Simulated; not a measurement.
# Sn2As4Zn2, r2SCAN: a self-consistent calculation at fixed positions

Program: an electronic-structure code (development build), plane waves with its own PAW datasets. The cell is a slab in vacuum. It was generated, and needn't be a real material.

## Input

Lengths are in Å, energies in eV and positions fractional. Keys for the starting density, mixing and convergence are left out.

```yaml
crystal:
  lattice:
    - [5.918773, 0.0, 0.0]
    - [-2.536884, -6.687451, 0.0]
    - [0.0, 0.0, 12.793951]
  atoms:
    - { symbol: Sn, position: [0.687083, 0.368125, 0.39873] }
    - { symbol: Sn, position: [0.39106, 0.779017, 0.272897] }
    - { symbol: As, position: [0.759572, 0.052288, 0.341825] }
    - { symbol: As, position: [0.879062, 0.272623, 0.034408] }
    - { symbol: As, position: [0.159334, 0.862765, 0.125465] }
    - { symbol: As, position: [0.473965, 0.460341, 0.241977] }
    - { symbol: Zn, position: [0.093722, 0.19155, 0.187118] }
    - { symbol: Zn, position: [0.795141, 0.591415, 0.077197] }
kpoints:
  mp_grid: { grid: [3, 3, 1], shift: [0.5, 0.0, 0.0] }
magnetization:
  spin_polarized: false
scf:
  occupations: { method: fermi_dirac }
  lower_state_search: "off"
hamiltonian:
  pseudopotentials: { kind: paw }
  xc: r2scan
basis:
  ecutwfc: 500
```

## Result

- Free energy: -38182.5271 eV per cell, -4772.8159 eV per atom (its zero depends on the PAW datasets)
- Energy extrapolated to zero smearing: -38182.4199 eV per cell
- Valence electrons: 112
- k-points at the start of the run: 5
- Spin: not polarised

Electrons near each atom are the smooth valence density's integral over a sphere (radii in Å: Sn 1.40, As 1.40, Zn 1.40). The spheres may overlap, only waves up to 11 Å⁻¹ are summed, and the values aren't ionic charges.

| Atom | Electrons |
|---|---|
| Sn 1 | 12.17 |
| Sn 2 | 12.29 |
| As 3 | 14.05 |
| As 4 | 13.73 |
| As 5 | 14.00 |
| As 6 | 14.13 |
| Zn 7 | 11.16 |
| Zn 8 | 11.05 |

Long-wave Fourier components of the smooth valence density, as its integral over the cell times exp(-iG·r), in electrons:

| h k l | d, Å | Re | Im |
|---|---|---|---|
| 0 0 1 | 12.794 | 19.5 | -77.9 |
| 0 1 0 | 6.688 | -4.50 | -12.3 |
| 0 0 2 | 6.397 | -16.4 | -10.0 |
| 0 1 1 | 5.927 | -6.36 | 2.72 |
| 0 1 -1 | 5.927 | -0.86 | 3.14 |
| 1 0 0 | 5.534 | 2.88 | 16.7 |
| 1 -1 0 | 5.282 | -6.36 | 0.08 |
| 1 0 1 | 5.079 | 24.8 | -0.13 |
| 1 0 -1 | 5.079 | 22.1 | -13.9 |
| 1 -1 1 | 4.882 | 4.94 | -10.2 |
| 1 -1 -1 | 4.882 | -3.48 | -3.87 |
| 0 1 2 | 4.623 | 4.36 | -6.48 |
| 0 1 -2 | 4.623 | -15.8 | -12.0 |
| 0 0 3 | 4.265 | 10.6 | -12.1 |

This state isn't known to be the ground state.
